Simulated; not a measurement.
# Cu4Sn2Se6, PBEsol: a self-consistent calculation at fixed positions

Program: an electronic-structure code (development build), plane waves with its own PAW datasets. The cell is a known structure type with other elements put in, at an estimated volume. It was generated, and needn't be a real material.

## Input

Lengths are in Å, energies in eV and positions fractional. Keys for the starting density, mixing and convergence are left out.

```yaml
crystal:
  lattice:
    - [6.927975, 0.0, 0.0]
    - [3.463988, -6.069333, 0.0]
    - [2.199724, 0.0, -6.569701]
  atoms:
    - { symbol: Cu, position: [0.91333, 0.17314, 0.50006] }
    - { symbol: Cu, position: [0.08647, 0.82686, 6.0e-05] }
    - { symbol: Cu, position: [0.26812, 0.49354, 0.49537] }
    - { symbol: Cu, position: [0.76166, 0.50646, 0.99537] }
    - { symbol: Sn, position: [0.61403, 0.82826, 0.47698] }
    - { symbol: Sn, position: [0.44229, 0.17174, 0.97698] }
    - { symbol: Se, position: [0.3054, 0.1622, 0.35999] }
    - { symbol: Se, position: [0.4676, 0.8378, 0.85999] }
    - { symbol: Se, position: [0.63438, 0.50884, 0.36828] }
    - { symbol: Se, position: [0.14322, 0.49116, 0.86828] }
    - { symbol: Se, position: [0.9764, 0.8315, 0.37532] }
    - { symbol: Se, position: [0.8079, 0.1685, 0.87532] }
kpoints:
  mp_grid: { grid: [3, 3, 3], shift: [0.0, 0.5, 0.5] }
magnetization:
  spin_polarized: false
scf:
  occupations: { method: methfessel_paxton, width: 0.2327 }
  lower_state_search: "off"
hamiltonian:
  pseudopotentials: { kind: paw }
  xc: pbesol
basis:
  ecutwfc: 420
```

## Result

- Free energy: -70801.6738 eV per cell, -5900.1395 eV per atom (its zero depends on the PAW datasets)
- Energy extrapolated to zero smearing: -70801.6744 eV per cell
- Valence electrons: 200
- k-points at the start of the run: 10
- Spin: not polarised

Electrons near each atom are the smooth valence density's integral over a sphere (radii in Å: Cu 1.40, Sn 1.40, Se 1.40). The spheres may overlap, only waves up to 11 Å⁻¹ are summed, and the values aren't ionic charges.

| Atom | Electrons |
|---|---|
| Cu 1 | 18.47 |
| Cu 2 | 18.47 |
| Cu 3 | 18.49 |
| Cu 4 | 18.49 |
| Sn 5 | 12.51 |
| Sn 6 | 12.51 |
| Se 7 | 15.14 |
| Se 8 | 15.14 |
| Se 9 | 15.17 |
| Se 10 | 15.17 |
| Se 11 | 15.17 |
| Se 12 | 15.17 |

Long-wave Fourier components of the smooth valence density, as its integral over the cell times exp(-iG·r), in electrons:

| h k l | d, Å | Re | Im |
|---|---|---|---|
| 0 1 0 | 6.069 | -7.34 | 0.00 |
| 1 0 0 | 5.778 | 9.44 | 2.31 |
| 1 1 0 | 5.778 | 9.44 | 2.31 |
| 1 0 1 | 5.102 | 2.16 | 5.03 |
| 1 1 1 | 5.102 | -2.16 | -5.03 |
| 0 1 1 | 4.458 | 2.68 | 9.53 |
| 0 1 -1 | 4.458 | -2.68 | 9.53 |
| 1 0 -1 | 3.839 | 0.91 | 5.56 |
| 1 1 -1 | 3.839 | -0.91 | -5.56 |
| 1 -1 0 | 3.445 | 1.29 | 0.06 |
| 1 2 0 | 3.445 | 1.29 | 0.06 |
| 0 0 2 | 3.285 | 71.0 | 75.1 |
| 2 1 0 | 3.285 | 88.5 | 56.2 |
| 1 -1 1 | 3.284 | -71.1 | -74.7 |

This state isn't known to be the ground state.
